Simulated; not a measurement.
# Ba2Ti2O6, PBE +U: a self-consistent calculation at fixed positions

Program: an electronic-structure code (development build), plane waves with its own PAW datasets. The cell matches entry 1513252 of the Crystallography Open Database, at 1.006 times its volume per atom.

## Input

Lengths are in Å, energies in eV and positions fractional. Keys for the starting density, mixing and convergence are left out.

```yaml
crystal:
  lattice:
    - [3.99809025, 3.99809025, 0.0]
    - [3.99809025, -3.99809025, 0.0]
    - [0.0, 0.0, 4.04888669]
  atoms:
    - { symbol: Ba, position: [0.0, 0.0, 0.0], spin: 0.0 }
    - { symbol: Ba, position: [0.5, 0.5, 0.0], spin: 0.0 }
    - { symbol: Ti, position: [0.0, 0.5, 0.476], spin: 1.0 }
    - { symbol: Ti, position: [0.5, 0.0, 0.476], spin: 1.0 }
    - { symbol: O, position: [0.0, 0.5, 0.043], spin: 0.0 }
    - { symbol: O, position: [0.5, 0.0, 0.043], spin: 0.0 }
    - { symbol: O, position: [0.25, 0.75, 0.533], spin: 0.0 }
    - { symbol: O, position: [0.75, 0.25, 0.533], spin: 0.0 }
    - { symbol: O, position: [0.25, 0.25, 0.533], spin: 0.0 }
    - { symbol: O, position: [0.75, 0.75, 0.533], spin: 0.0 }
kpoints:
  mp_grid: { grid: [3, 3, 5], shift: [0.5, 0.5, 0.0] }
magnetization:
  spin_polarized: true
scf:
  occupations: { method: fermi_dirac }
  lower_state_search: full
hamiltonian:
  pseudopotentials: { kind: paw }
  xc: pbe
  hubbard:
    projectors: all-electron-ortho-atomic
    sites:
      - { species: Ti, l: d, u_eff: 4.77 }
      - { species: O, l: p, u_eff: 6.53 }
total_charge: -2
basis:
  ecutwfc: 420
```

## Result

- Free energy: -20273.2813 eV per cell, -2027.3281 eV per atom (its zero depends on the PAW datasets)
- Energy extrapolated to zero smearing: -20273.2813 eV per cell
- Valence electrons: 82
- k-points at the start of the run: 23 (the crystal's symmetry wasn't imposed)
- Spin: collinear
- Total spin moment of the cell: about 0.0 μB

Electrons near each atom are the smooth valence density's integral over a sphere (radii in Å: Ba 1.40, Ti 1.40, O 0.95). The spheres may overlap, only waves up to 11 Å⁻¹ are summed, and the values aren't ionic charges. The spin moments are the program's own, from other spheres that don't overlap.

| Atom | Electrons | Spin moment, μB |
|---|---|---|
| Ba 1 | 7.51 | 0.00 |
| Ba 2 | 7.51 | 0.00 |
| Ti 3 | 12.09 | -0.62 |
| Ti 4 | 12.09 | 0.62 |
| O 5 | 5.94 | 0.02 |
| O 6 | 5.94 | -0.02 |
| O 7 | 5.89 | 0.00 |
| O 8 | 5.89 | 0.00 |
| O 9 | 5.89 | 0.00 |
| O 10 | 5.89 | 0.00 |

Long-wave Fourier components of the smooth valence density, as its integral over the cell times exp(-iG·r), in electrons:

| h k l | d, Å | Re | Im |
|---|---|---|---|
| 0 0 1 | 4.049 | -17.4 | -1.06 |
| 1 1 0 | 3.998 | -17.3 | 0.00 |
| 1 -1 0 | 3.998 | -17.3 | 0.00 |
| 1 1 1 | 2.845 | 11.2 | 4.53 |
| 1 1 -1 | 2.845 | 11.2 | -4.53 |
| 1 -1 1 | 2.845 | 11.2 | 4.53 |
| 1 -1 -1 | 2.845 | 11.2 | -4.53 |
| 0 2 0 | 2.827 | 10.8 | 0.00 |
| 2 0 0 | 2.827 | 10.8 | 0.00 |
| 0 2 1 | 2.318 | 14.2 | -6.91 |
| 0 2 -1 | 2.318 | 14.2 | 6.91 |
| 2 0 1 | 2.318 | 14.2 | -6.91 |
| 2 0 -1 | 2.318 | 14.2 | 6.91 |
| 0 0 2 | 2.024 | 28.9 | -5.47 |

This state isn't known to be the ground state.
